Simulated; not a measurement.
# Hg2Pd2, a composed functional: a self-consistent calculation at fixed positions

Program: an electronic-structure code (development build), plane waves with its own PAW datasets. The cell is a known structure type with other elements put in, at an estimated volume. It was generated, and needn't be a real material.

## Input

Lengths are in Å, energies in eV and positions fractional. Keys for the starting density, mixing and convergence are left out.

```yaml
crystal:
  lattice:
    - [4.651399, 0.0, 0.0]
    - [0.0, 4.651399, 0.0]
    - [0.0, 0.0, 3.795995]
  atoms:
    - { symbol: Hg, position: [0.0, 0.5, 0.5] }
    - { symbol: Hg, position: [0.5, 0.0, 0.5] }
    - { symbol: Pd, position: [0.0, 0.0, 0.0] }
    - { symbol: Pd, position: [0.5, 0.5, 0.0] }
kpoints:
  mp_grid: { grid: [3, 3, 3], shift: [0, 0, 0] }
magnetization:
  spin_polarized: false
scf:
  occupations: { method: fermi_dirac }
hamiltonian:
  pseudopotentials: { kind: paw }
  xc:
    exchange: pbe
    correlation: pbe
    exx: { coeff: 0.154, omega: 0.306 }
basis:
  ecutwfc: 420
```

## Result

The hybrid ran on the mesh above. Its free energy and density were then corrected to a 4×4×5 mesh, by adding the change that a PBE run showed between the two meshes.

- Free energy: -41580.2234 eV per cell, -10395.0559 eV per atom (its zero depends on the PAW datasets)
- Valence electrons: 76
- k-points at the start of the run: 6
- Spin: not polarised

Electrons near each atom are the smooth valence density's integral over a sphere (radii in Å: Hg 1.40, Pd 1.40). The spheres may overlap, only waves up to 11 Å⁻¹ are summed, and the values aren't ionic charges.

| Atom | Electrons |
|---|---|
| Hg 1 | 18.50 |
| Hg 2 | 18.50 |
| Pd 3 | 17.07 |
| Pd 4 | 17.07 |

Long-wave Fourier components of the smooth valence density, as its integral over the cell times exp(-iG·r), in electrons:

| h k l | d, Å | Re | Im |
|---|---|---|---|
| 0 0 1 | 3.796 | -2.11 | 0.00 |
| 1 1 0 | 3.289 | -1.83 | 0.00 |
| 1 -1 0 | 3.289 | -1.83 | 0.00 |
| 1 1 1 | 2.486 | 40.4 | 0.00 |
| 1 1 -1 | 2.486 | 40.4 | 0.00 |
| 1 -1 1 | 2.486 | 40.4 | 0.00 |
| 1 -1 -1 | 2.486 | 40.4 | 0.00 |
| 0 2 0 | 2.326 | 37.5 | 0.00 |
| 2 0 0 | 2.326 | 37.5 | 0.00 |
| 0 2 1 | 1.983 | -0.64 | 0.00 |
| 0 2 -1 | 1.983 | -0.64 | 0.00 |
| 2 0 1 | 1.983 | -0.64 | 0.00 |
| 2 0 -1 | 1.983 | -0.64 | 0.00 |
| 0 0 2 | 1.898 | 28.0 | 0.00 |

This state isn't known to be the ground state.
